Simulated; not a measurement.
# Fe2C2O6, r2SCAN +U: a self-consistent calculation at fixed positions

Program: an electronic-structure code (development build), plane waves with its own PAW datasets. The cell matches entry 9016709 of the Crystallography Open Database, at 1.005 times its volume per atom.

## Input

Lengths are in Å, energies in eV and positions fractional. Keys for the starting density, mixing and convergence are left out.

```yaml
crystal:
  lattice:
    - [2.17692822, 1.25684928, 4.16555992]
    - [-2.17692822, 1.25684928, 4.16555992]
    - [0.0, -2.51369857, 4.16555992]
  atoms:
    - { symbol: Fe, position: [0.0, 0.0, 0.0] }
    - { symbol: Fe, position: [0.5, 0.5, 0.5] }
    - { symbol: C, position: [0.25, 0.25, 0.25] }
    - { symbol: C, position: [0.75, 0.75, 0.75] }
    - { symbol: O, position: [0.5396, 0.9604, 0.25] }
    - { symbol: O, position: [0.25, 0.5396, 0.9604] }
    - { symbol: O, position: [0.9604, 0.25, 0.5396] }
    - { symbol: O, position: [0.4604, 0.0396, 0.75] }
    - { symbol: O, position: [0.75, 0.4604, 0.0396] }
    - { symbol: O, position: [0.0396, 0.75, 0.4604] }
kpoints:
  mp_grid: { grid: [5, 5, 5], shift: [0.0, 0.0, 0.0] }
magnetization:
  spin_polarized: false
scf:
  occupations: { method: methfessel_paxton, width: 0.0109 }
  lower_state_search: "off"
hamiltonian:
  pseudopotentials: { kind: paw }
  xc: r2scan
  hubbard:
    projectors: all-electron-ortho-atomic
    sites: [{ species: Fe, l: d, u_eff: 3.34 }]
basis:
  ecutwfc: 500
```

## Result

- Free energy: -12878.7661 eV per cell, -1287.8766 eV per atom (its zero depends on the PAW datasets)
- Energy extrapolated to zero smearing: -12878.7661 eV per cell
- Valence electrons: 76
- k-points at the start of the run: 19
- Spin: not polarised

Electrons near each atom are the smooth valence density's integral over a sphere (radii in Å: Fe 1.40, C 1.06, O 0.95). The spheres may overlap, only waves up to 11 Å⁻¹ are summed, and the values aren't ionic charges.

| Atom | Electrons |
|---|---|
| Fe 1 | 17.54 |
| Fe 2 | 17.54 |
| C 3 | 6.30 |
| C 4 | 6.30 |
| O 5 | 6.19 |
| O 6 | 6.19 |
| O 7 | 6.19 |
| O 8 | 6.19 |
| O 9 | 6.19 |
| O 10 | 6.19 |

Eigenvalues of the Hubbard occupation matrices (for one spin):

- Fe 1 3d: 0.18 0.18 0.98 0.98 0.98
- Fe 2 3d: 0.18 0.18 0.98 0.98 0.98

Long-wave Fourier components of the smooth valence density, as its integral over the cell times exp(-iG·r), in electrons:

| h k l | d, Å | Re | Im |
|---|---|---|---|
| 0 1 1 | 3.228 | 14.7 | 0.00 |
| 1 1 0 | 3.228 | 14.7 | 0.00 |
| 1 0 1 | 3.228 | 14.7 | 0.00 |
| 1 1 2 | 2.406 | 26.7 | 0.00 |
| 1 2 1 | 2.406 | 26.7 | 0.00 |
| 2 1 1 | 2.406 | 26.7 | 0.00 |
| 1 0 -1 | 2.177 | 11.6 | 0.00 |
| 1 -1 0 | 2.177 | 11.6 | 0.00 |
| 0 1 -1 | 2.177 | 11.6 | 0.00 |
| 2 2 2 | 2.083 | -4.20 | 0.00 |
| 0 1 2 | 1.929 | -14.1 | 0.00 |
| 0 2 1 | 1.929 | 14.1 | 0.00 |
| 1 0 2 | 1.929 | 14.1 | 0.00 |
| 1 2 0 | 1.929 | -14.1 | 0.00 |

This state isn't known to be the ground state.
